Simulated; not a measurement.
# S8Cr5K, a composed functional: a self-consistent calculation at fixed positions

Program: an electronic-structure code (development build), plane waves with its own PAW datasets. The cell is disordered. It was generated, and needn't be a real material.

## Input

Lengths are in Å, energies in eV and positions fractional. Keys for the starting density, mixing and convergence are left out.

```yaml
crystal:
  lattice:
    - [7.596228, 1.006486, 0.240887]
    - [0.736128, 5.115968, 0.159528]
    - [-0.795891, -0.73118, 7.411945]
  atoms:
    - { symbol: S, position: [0.242741, 0.619244, 0.098449] }
    - { symbol: S, position: [0.431737, 0.968252, 0.641223] }
    - { symbol: S, position: [0.844873, 0.382125, 0.379264] }
    - { symbol: S, position: [0.406901, 0.85816, 0.322713] }
    - { symbol: Cr, position: [0.565612, 0.309164, 0.187055] }
    - { symbol: Cr, position: [0.997795, 0.088036, 0.104449] }
    - { symbol: Cr, position: [0.620835, 0.46178, 0.632044] }
    - { symbol: Cr, position: [0.462117, 0.878359, 0.983009] }
    - { symbol: Cr, position: [0.804375, 0.822541, 0.832919] }
    - { symbol: S, position: [0.943954, 0.125238, 0.643129] }
    - { symbol: S, position: [0.082663, 0.38697, 0.870865] }
    - { symbol: S, position: [0.400739, 0.364146, 0.849072] }
    - { symbol: S, position: [0.156812, 0.808845, 0.818146] }
    - { symbol: K, position: [0.209781, 0.474317, 0.46715] }
kpoints:
  mp_grid: { grid: [3, 4, 3], shift: [0.5, 0.5, 0.0] }
magnetization:
  spin_polarized: false
scf:
  occupations: { method: fermi_dirac }
  lower_state_search: "off"
hamiltonian:
  pseudopotentials: { kind: paw }
  xc: { exchange: { pbe: 0.47, rpbe: 0.53 }, correlation: pbesol }
basis:
  ecutwfc: 420
```

## Result

- Free energy: -25704.4447 eV per cell, -1836.0318 eV per atom (its zero depends on the PAW datasets)
- Energy extrapolated to zero smearing: -25704.0216 eV per cell
- Valence electrons: 127
- k-points at the start of the run: 18
- Spin: not polarised

Electrons near each atom are the smooth valence density's integral over a sphere (radii in Å: S 1.32, Cr 1.40, K 1.40). The spheres may overlap, only waves up to 11 Å⁻¹ are summed, and the values aren't ionic charges.

| Atom | Electrons |
|---|---|
| S 1 | 5.44 |
| S 2 | 5.27 |
| S 3 | 5.25 |
| S 4 | 5.21 |
| Cr 5 | 12.82 |
| Cr 6 | 12.84 |
| Cr 7 | 12.91 |
| Cr 8 | 13.00 |
| Cr 9 | 12.84 |
| S 10 | 5.29 |
| S 11 | 5.33 |
| S 12 | 5.38 |
| S 13 | 5.44 |
| K 14 | 7.92 |

Long-wave Fourier components of the smooth valence density, as its integral over the cell times exp(-iG·r), in electrons:

| h k l | d, Å | Re | Im |
|---|---|---|---|
| 0 0 1 | 7.449 | 18.4 | 10.2 |
| 1 0 0 | 7.361 | -12.4 | 1.72 |
| 1 0 -1 | 5.422 | 8.66 | -5.91 |
| 1 0 1 | 5.067 | -5.91 | -1.53 |
| 0 1 0 | 4.967 | 0.28 | -3.14 |
| 1 1 0 | 4.746 | 14.8 | -4.07 |
| 0 1 -1 | 4.252 | 37.5 | 8.80 |
| 1 1 -1 | 4.199 | -0.95 | 15.6 |
| 0 1 1 | 4.023 | 5.55 | 8.46 |
| 1 1 1 | 3.831 | -3.70 | -10.3 |
| 0 0 2 | 3.724 | -0.96 | -8.87 |
| 1 -1 0 | 3.687 | 4.19 | 3.25 |
| 2 0 0 | 3.680 | 17.1 | -1.26 |
| 2 1 0 | 3.426 | 4.40 | 7.81 |

This state isn't known to be the ground state.
